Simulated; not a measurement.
# Hg8I4O4, LDA: a self-consistent calculation at fixed positions

Program: an electronic-structure code (development build), plane waves with its own PAW datasets. The cell is a slab in vacuum. It was generated, and needn't be a real material.

## Input

Lengths are in Å, energies in eV and positions fractional. Keys for the starting density, mixing and convergence are left out.

```yaml
crystal:
  lattice:
    - [9.334418, 0.0, 0.0]
    - [-2.468514, -6.284284, 0.0]
    - [0.0, 0.0, 20.72053097]
  atoms:
    - { symbol: Hg, position: [0.911108, 0.790634, 0.43690156] }
    - { symbol: Hg, position: [0.195128, 0.926129, 0.41052494] }
    - { symbol: Hg, position: [0.2698, 0.301297, 0.57015157] }
    - { symbol: Hg, position: [0.006696, 0.174562, 0.59272477] }
    - { symbol: Hg, position: [0.542857, 0.361929, 0.43460876] }
    - { symbol: Hg, position: [0.55421, 0.86469, 0.41378221] }
    - { symbol: Hg, position: [0.654692, 0.725263, 0.5633042] }
    - { symbol: Hg, position: [0.624765, 0.199765, 0.59377094] }
    - { symbol: I, position: [0.269114, 0.469686, 0.39535965] }
    - { symbol: I, position: [0.836149, 0.253279, 0.44174964] }
    - { symbol: I, position: [0.918115, 0.63853, 0.60369025] }
    - { symbol: I, position: [0.365539, 0.851381, 0.55681235] }
    - { symbol: O, position: [0.679262, 0.693836, 0.45577799] }
    - { symbol: O, position: [0.440902, 0.067158, 0.39372193] }
    - { symbol: O, position: [0.509534, 0.395604, 0.55060342] }
    - { symbol: O, position: [0.766888, 0.024681, 0.60627807] }
kpoints:
  mp_grid: { grid: [2, 3, 1], shift: [0.5, 0.0, 0.0] }
magnetization:
  spin_polarized: false
scf:
  occupations: { method: fermi_dirac }
hamiltonian:
  pseudopotentials: { kind: paw }
  xc: lda
basis:
  ecutwfc: 420
```

## Result

- Free energy: -139815.8970 eV per cell, -8738.4936 eV per atom (its zero depends on the PAW datasets)
- Energy extrapolated to zero smearing: -139815.8963 eV per cell
- Valence electrons: 252
- k-points at the start of the run: 3
- Spin: not polarised

Electrons near each atom are the smooth valence density's integral over a sphere (radii in Å: Hg 1.40, I 1.40, O 0.95). The spheres may overlap, only waves up to 11 Å⁻¹ are summed, and the values aren't ionic charges.

| Atom | Electrons |
|---|---|
| Hg 1 | 18.66 |
| Hg 2 | 18.59 |
| Hg 3 | 18.74 |
| Hg 4 | 18.75 |
| Hg 5 | 18.64 |
| Hg 6 | 18.67 |
| Hg 7 | 18.68 |
| Hg 8 | 18.61 |
| I 9 | 15.06 |
| I 10 | 15.07 |
| I 11 | 15.07 |
| I 12 | 15.09 |
| O 13 | 5.62 |
| O 14 | 5.59 |
| O 15 | 5.56 |
| O 16 | 5.58 |

Long-wave Fourier components of the smooth valence density, as its integral over the cell times exp(-iG·r), in electrons:

| h k l | d, Å | Re | Im |
|---|---|---|---|
| 0 0 1 | 20.721 | -218 | 1.69 |
| 0 0 2 | 10.360 | 129 | -2.01 |
| 1 0 0 | 8.688 | -24.4 | 15.9 |
| 1 0 1 | 8.012 | 8.88 | -5.25 |
| 1 0 -1 | 8.012 | 37.2 | -25.5 |
| 0 0 3 | 6.907 | -19.0 | 0.38 |
| 1 0 2 | 6.657 | -0.89 | 0.30 |
| 1 0 -2 | 6.657 | -37.3 | 27.1 |
| 1 -1 0 | 6.302 | 17.5 | -4.19 |
| 0 1 0 | 6.284 | 14.4 | -2.74 |
| 1 -1 1 | 6.030 | -22.7 | 7.66 |
| 1 -1 -1 | 6.030 | -11.9 | 1.07 |
| 0 1 1 | 6.014 | 2.14 | -0.55 |
| 0 1 -1 | 6.014 | -25.6 | 3.05 |

This state isn't known to be the ground state.
